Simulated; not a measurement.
# Li2Zn2P2, PBE0: a self-consistent calculation at fixed positions

Program: an electronic-structure code (development build), plane waves with its own PAW datasets. The cell is strained, with displaced atoms. It was generated, and needn't be a real material.

## Input

Lengths are in Å, energies in eV and positions fractional. Keys for the starting density, mixing and convergence are left out.

```yaml
crystal:
  lattice:
    - [-2.775638, 5.455602, 2.803414]
    - [2.804426, 0.031694, 2.768815]
    - [2.87738, 2.799303, -0.041261]
  atoms:
    - { symbol: Li, position: [0.389825, 0.131991, 0.710425] }
    - { symbol: Li, position: [0.884632, 0.631392, 0.760809] }
    - { symbol: Zn, position: [0.169612, 0.347787, 0.211973] }
    - { symbol: Zn, position: [0.616094, 0.851058, 0.23136] }
    - { symbol: P, position: [0.02188, 0.013187, 0.943528] }
    - { symbol: P, position: [0.512386, 0.525735, 0.020631] }
kpoints:
  mp_grid: { grid: [2, 3, 3], shift: [0, 0, 0] }
magnetization:
  spin_polarized: false
scf:
  occupations: { method: fermi_dirac }
hamiltonian:
  pseudopotentials: { kind: paw }
  xc: pbe0
basis:
  ecutwfc: 420
```

## Result

The hybrid ran on the mesh above. Its free energy and density were then corrected to a 3×5×6 mesh, by adding the change that a PBE run showed between the two meshes.

- Free energy: -8562.9088 eV per cell, -1427.1515 eV per atom (its zero depends on the PAW datasets)
- Valence electrons: 40
- k-points at the start of the run: 10
- Spin: not polarised

Electrons near each atom are the smooth valence density's integral over a sphere (radii in Å: Li 1.40, Zn 1.40, P 1.39). The spheres may overlap, only waves up to 11 Å⁻¹ are summed, and the values aren't ionic charges.

| Atom | Electrons |
|---|---|
| Li 1 | 3.34 |
| Li 2 | 3.13 |
| Zn 3 | 11.54 |
| Zn 4 | 11.56 |
| P 5 | 4.71 |
| P 6 | 5.07 |

Long-wave Fourier components of the smooth valence density, as the integral over the cell of the density times exp(-iG·r), in electrons:

| h k l | d, Å | Re | Im |
|---|---|---|---|
| 1 0 0 | 6.412 | -2.86 | -2.48 |
| 0 1 1 | 3.411 | -1.03 | 0.66 |
| 1 0 1 | 3.377 | -1.06 | 2.68 |
| 0 1 0 | 3.352 | 0.13 | 0.05 |
| 0 0 1 | 3.293 | 7.11 | -13.0 |
| 1 1 1 | 3.229 | 0.14 | 12.6 |
| 2 0 0 | 3.206 | 1.06 | -13.1 |
| 1 -1 0 | 3.181 | 8.62 | 12.7 |
| 1 -1 -1 | 2.832 | -14.7 | 7.11 |
| 1 1 0 | 2.798 | -16.5 | -1.09 |
| 2 0 1 | 2.755 | -16.1 | 0.62 |
| 1 0 -1 | 2.622 | 2.01 | -3.48 |
| 2 1 1 | 2.544 | 2.87 | -2.24 |
| 2 -1 0 | 2.521 | 2.02 | -4.96 |

This state isn't known to be the ground state.
